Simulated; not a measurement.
# Cu2Fe2S4Co, PBE: a self-consistent calculation at fixed positions

Program: an electronic-structure code (development build), plane waves with its own PAW datasets. The cell is a crystal's, with a point defect. It was generated, and needn't be a real material.

## Input

Lengths are in Å, energies in eV and positions fractional. Keys for the starting density, mixing and convergence are left out.

```yaml
crystal:
  lattice:
    - [0.021649, 5.450955, -0.217648]
    - [5.371634, 0.021649, -0.033298]
    - [2.729461, 2.950818, -5.47462]
  atoms:
    - { symbol: Cu, position: [0.010182, 0.993328, 0.003017] }
    - { symbol: Cu, position: [0.757466, 0.243714, 0.50922] }
    - { symbol: Fe, position: [0.513413, 0.515502, 0.985696] }
    - { symbol: Fe, position: [0.248199, 0.752899, 0.511713] }
    - { symbol: S, position: [0.380507, 0.367629, 0.756957] }
    - { symbol: S, position: [0.631348, 0.143242, 0.238137] }
    - { symbol: S, position: [0.879018, 0.872446, 0.736261] }
    - { symbol: S, position: [0.134133, 0.652809, 0.227208] }
    - { symbol: Co, position: [0.049293, 0.459506, 0.005906] }
kpoints:
  mp_grid: { grid: [4, 4, 4], shift: [0.5, 0.0, 0.0] }
magnetization:
  spin_polarized: false
scf:
  occupations: { method: fermi_dirac, width: 0.0147 }
  lower_state_search: "off"
hamiltonian:
  pseudopotentials: { kind: paw }
  xc: pbe
basis:
  ecutwfc: 420
```

## Result

- Free energy: -30945.8655 eV per cell, -3438.4295 eV per atom (its zero depends on the PAW datasets)
- Energy extrapolated to zero smearing: -30945.8618 eV per cell
- Valence electrons: 111
- k-points at the start of the run: 32
- Spin: not polarised

Electrons near each atom are the smooth valence density's integral over a sphere (radii in Å: Cu 1.40, Fe 1.40, S 1.32, Co 1.39). The spheres may overlap, only waves up to 11 Å⁻¹ are summed, and the values aren't ionic charges.

| Atom | Electrons |
|---|---|
| Cu 1 | 18.83 |
| Cu 2 | 18.63 |
| Fe 3 | 15.84 |
| Fe 4 | 15.63 |
| S 5 | 5.66 |
| S 6 | 5.46 |
| S 7 | 5.52 |
| S 8 | 5.47 |
| Co 9 | 17.10 |

Long-wave Fourier components of the smooth valence density, as its integral over the cell times exp(-iG·r), in electrons:

| h k l | d, Å | Re | Im |
|---|---|---|---|
| 0 0 1 | 5.336 | 16.1 | 2.46 |
| 1 0 1 | 5.010 | 15.9 | -10.2 |
| 0 1 1 | 4.821 | -12.8 | 0.09 |
| 0 1 0 | 4.775 | -10.0 | -4.70 |
| 1 0 0 | 4.696 | 18.1 | -1.44 |
| 1 1 1 | 3.835 | -13.9 | 0.76 |
| 1 -1 0 | 3.808 | -11.7 | 5.84 |
| 1 1 2 | 3.215 | 40.8 | -14.5 |
| 1 -1 1 | 3.171 | 41.3 | 15.2 |
| 1 0 2 | 3.092 | 16.1 | -5.17 |
| 1 -1 -1 | 3.032 | 40.6 | -5.36 |
| 1 1 0 | 3.023 | 40.2 | 8.45 |
| 0 1 2 | 2.982 | -7.75 | -6.66 |
| 0 1 -1 | 2.950 | -9.80 | 2.49 |

This state isn't known to be the ground state.
